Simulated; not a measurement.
# S2F2Dy2, r2SCAN: a self-consistent calculation at fixed positions

Program: an electronic-structure code (development build), plane waves with its own PAW datasets. The cell is a known structure type with other elements put in, at an estimated volume. It was generated, and needn't be a real material.

## Input

Lengths are in Å, energies in eV and positions fractional. Keys for the starting density, mixing and convergence are left out.

```yaml
crystal:
  lattice:
    - [3.842529, 0.0, 0.0]
    - [0.0, 3.842529, 0.0]
    - [0.0, 0.0, 6.746594]
  atoms:
    - { symbol: S, position: [0.25, 0.25, 0.6486] }
    - { symbol: S, position: [0.75, 0.75, 0.3514] }
    - { symbol: F, position: [0.75, 0.25, 0.0] }
    - { symbol: F, position: [0.25, 0.75, 0.0] }
    - { symbol: Dy, position: [0.25, 0.25, 0.23007] }
    - { symbol: Dy, position: [0.75, 0.75, 0.76993] }
kpoints:
  mp_grid: { grid: [5, 5, 3], shift: [0.5, 0.5, 0.0] }
magnetization:
  spin_polarized: false
scf:
  occupations: { method: fermi_dirac, width: 0.1349 }
  lower_state_search: standard
hamiltonian:
  pseudopotentials: { kind: paw }
  xc: r2scan
basis:
  ecutwfc: 500
```

## Result

- Free energy: -24671.4006 eV per cell, -4111.9001 eV per atom (its zero depends on the PAW datasets)
- Energy extrapolated to zero smearing: -24671.0361 eV per cell
- Valence electrons: 66
- k-points at the start of the run: 38 (the crystal's symmetry wasn't imposed)
- Spin: not polarised

Electrons near each atom are the smooth valence density's integral over a sphere (radii in Å: S 1.32, F 0.96, Dy 1.40). The spheres may overlap, only waves up to 11 Å⁻¹ are summed, and the values aren't ionic charges.

| Atom | Electrons |
|---|---|
| S 1 | 5.43 |
| S 2 | 5.43 |
| F 3 | 6.75 |
| F 4 | 6.75 |
| Dy 5 | 17.68 |
| Dy 6 | 17.68 |

Long-wave Fourier components of the smooth valence density, as its integral over the cell times exp(-iG·r), in electrons:

| h k l | d, Å | Re | Im |
|---|---|---|---|
| 0 0 1 | 6.747 | 11.6 | 0.00 |
| 1 0 0 | 3.842 | -0.04 | 0.00 |
| 0 0 2 | 3.373 | -16.6 | 0.00 |
| 0 1 1 | 3.339 | -21.6 | 0.00 |
| 0 1 -1 | 3.339 | 21.6 | 0.00 |
| 1 0 1 | 3.339 | -21.6 | 0.00 |
| 1 0 -1 | 3.339 | 21.6 | 0.00 |
| 1 1 0 | 2.717 | -17.4 | 0.00 |
| 1 -1 0 | 2.717 | 17.4 | 0.00 |
| 0 1 2 | 2.535 | -9.00 | 0.00 |
| 0 1 -2 | 2.535 | 9.00 | 0.00 |
| 1 0 2 | 2.535 | -8.97 | 0.00 |
| 1 0 -2 | 2.535 | 9.02 | 0.00 |
| 1 1 1 | 2.520 | 9.42 | 0.00 |

This state isn't known to be the ground state.
